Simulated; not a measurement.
# S8Na4As4, RPBE: a self-consistent calculation at fixed positions

Program: an electronic-structure code (development build), plane waves with its own PAW datasets. The cell is a known structure type with other elements put in, at an estimated volume, with no exact symmetry. It was generated, and needn't be a real material.

## Input

Lengths are in Å, energies in eV and positions fractional. Keys for the starting density, mixing and convergence are left out.

```yaml
crystal:
  lattice:
    - [4.37367404, -0.16966756, 4.35825965]
    - [-0.02909079, 11.25267537, -0.43367172]
    - [-3.72332583, -0.14938299, 4.15218049]
  atoms:
    - { symbol: S, position: [0.591153, 0.131692, 0.240833] }
    - { symbol: S, position: [0.404491, 0.621016, 0.269014] }
    - { symbol: S, position: [0.408955, 0.876018, 0.772364] }
    - { symbol: S, position: [0.601456, 0.382762, 0.728611] }
    - { symbol: Na, position: [0.514061, 0.120917, 0.732121] }
    - { symbol: Na, position: [0.493086, 0.622509, 0.776545] }
    - { symbol: Na, position: [0.48841, 0.870857, 0.277678] }
    - { symbol: Na, position: [0.504756, 0.37781, 0.225651] }
    - { symbol: S, position: [0.027475, 0.157394, 0.618383] }
    - { symbol: S, position: [0.985862, 0.662104, 0.867537] }
    - { symbol: S, position: [0.976078, 0.84089, 0.349483] }
    - { symbol: S, position: [0.019064, 0.340814, 0.14082] }
    - { symbol: As, position: [0.960114, 0.144991, 0.219946] }
    - { symbol: As, position: [0.046432, 0.637655, 0.281867] }
    - { symbol: As, position: [0.03943, 0.859106, 0.784427] }
    - { symbol: As, position: [0.972071, 0.362797, 0.727235] }
kpoints:
  mp_grid: { grid: [3, 2, 3], shift: [0.0, 0.5, 0.0] }
magnetization:
  spin_polarized: false
scf:
  occupations: { method: gaussian, width: 0.1994 }
  lower_state_search: "off"
hamiltonian:
  pseudopotentials: { kind: paw }
  xc: rpbe
basis:
  ecutwfc: 420
```

## Result

- Free energy: -32658.0366 eV per cell, -2041.1273 eV per atom (its zero depends on the PAW datasets)
- Energy extrapolated to zero smearing: -32658.0366 eV per cell
- Valence electrons: 144
- k-points at the start of the run: 9
- Spin: not polarised

Electrons near each atom are the smooth valence density's integral over a sphere (radii in Å: S 1.32, Na 1.40, As 1.40). The spheres may overlap, only waves up to 11 Å⁻¹ are summed, and the values aren't ionic charges.

| Atom | Electrons |
|---|---|
| S 1 | 5.35 |
| S 2 | 5.38 |
| S 3 | 5.34 |
| S 4 | 5.31 |
| Na 5 | 8.25 |
| Na 6 | 8.24 |
| Na 7 | 8.24 |
| Na 8 | 8.25 |
| S 9 | 5.34 |
| S 10 | 5.35 |
| S 11 | 5.27 |
| S 12 | 5.36 |
| As 13 | 14.10 |
| As 14 | 13.99 |
| As 15 | 13.95 |
| As 16 | 13.90 |

Long-wave Fourier components of the smooth valence density, as the integral over the cell of the density times exp(-iG·r), in electrons:

| h k l | d, Å | Re | Im |
|---|---|---|---|
| 0 1 0 | 11.229 | -1.25 | 0.12 |
| 1 0 0 | 6.159 | 21.9 | -1.53 |
| 0 2 0 | 5.614 | -16.9 | 0.18 |
| 0 0 1 | 5.564 | 0.73 | -0.76 |
| 1 -1 0 | 5.527 | -16.6 | 1.46 |
| 1 1 0 | 5.282 | 15.8 | 0.24 |
| 0 1 -1 | 5.089 | -1.44 | 0.07 |
| 0 1 1 | 4.888 | -2.92 | 0.72 |
| 1 -2 0 | 4.265 | -16.3 | -0.45 |
| 1 0 1 | 4.236 | 0.32 | -0.06 |
| 1 -1 1 | 4.067 | 15.0 | -0.52 |
| 0 2 -1 | 4.056 | 20.3 | -1.03 |
| 1 2 0 | 4.042 | -15.2 | 0.63 |
| 1 0 -1 | 4.029 | 0.88 | 0.36 |

This state isn't known to be the ground state.
